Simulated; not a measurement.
# Pd2SmAs3, PBE: a self-consistent calculation at fixed positions

Program: an electronic-structure code (development build), plane waves with its own PAW datasets. The cell is a known structure type with other elements put in, at an estimated volume. It was generated, and needn't be a real material.

## Input

Lengths are in Å, energies in eV and positions fractional. Keys for the starting density, mixing and convergence are left out.

```yaml
crystal:
  lattice:
    - [2.865616, 4.963391, 0.0]
    - [-2.865616, 4.963391, 0.0]
    - [0.0, 0.0, 4.446531]
  atoms:
    - { symbol: Pd, position: [0.3333, 0.3334, 0.0] }
    - { symbol: Pd, position: [0.6666, 0.6667, 0.0] }
    - { symbol: Sm, position: [0.0, 0.0, 0.0] }
    - { symbol: As, position: [0.5, 0.5, 0.5] }
    - { symbol: As, position: [0.5, 0.0, 0.5] }
    - { symbol: As, position: [0.0, 0.5, 0.5] }
kpoints:
  mp_grid: { grid: [4, 4, 4], shift: [0.0, 0.0, 0.5] }
magnetization:
  spin_polarized: false
scf:
  occupations: { method: methfessel_paxton, width: 0.0222 }
  lower_state_search: "off"
hamiltonian:
  pseudopotentials: { kind: paw }
  xc: pbe
basis:
  ecutwfc: 420
```

## Result

- Free energy: -36756.4990 eV per cell, -6126.0832 eV per atom (its zero depends on the PAW datasets)
- Energy extrapolated to zero smearing: -36756.4986 eV per cell
- Valence electrons: 97
- k-points at the start of the run: 14
- Spin: not polarised

Electrons near each atom are the smooth valence density's integral over a sphere (radii in Å: Pd 1.40, Sm 1.40, As 1.40). The spheres may overlap, only waves up to 11 Å⁻¹ are summed, and the values aren't ionic charges.

| Atom | Electrons |
|---|---|
| Pd 1 | 17.23 |
| Pd 2 | 17.23 |
| Sm 3 | 13.57 |
| As 4 | 13.92 |
| As 5 | 13.92 |
| As 6 | 13.92 |

Long-wave Fourier components of the smooth valence density, as its integral over the cell times exp(-iG·r), in electrons:

| h k l | d, Å | Re | Im |
|---|---|---|---|
| 0 1 0 | 4.963 | -15.7 | 0.00 |
| 1 0 0 | 4.963 | -15.7 | 0.00 |
| 1 1 0 | 4.963 | -15.7 | 0.00 |
| 0 0 1 | 4.447 | 4.20 | 0.00 |
| 0 1 1 | 3.312 | 7.53 | 0.00 |
| 0 1 -1 | 3.312 | 7.53 | 0.00 |
| 1 0 1 | 3.312 | 7.53 | 0.00 |
| 1 0 -1 | 3.312 | 7.53 | 0.00 |
| 1 1 1 | 3.312 | 7.54 | 0.00 |
| 1 1 -1 | 3.312 | 7.54 | 0.00 |
| 1 -1 0 | 2.866 | 20.8 | 0.01 |
| 1 2 0 | 2.866 | 20.8 | -0.01 |
| 2 1 0 | 2.866 | 20.8 | 0.01 |
| 0 2 0 | 2.482 | 23.3 | 0.01 |

A later search on this cell and these settings reached a state 8.8 meV per atom lower, so the state above isn't the ground state.
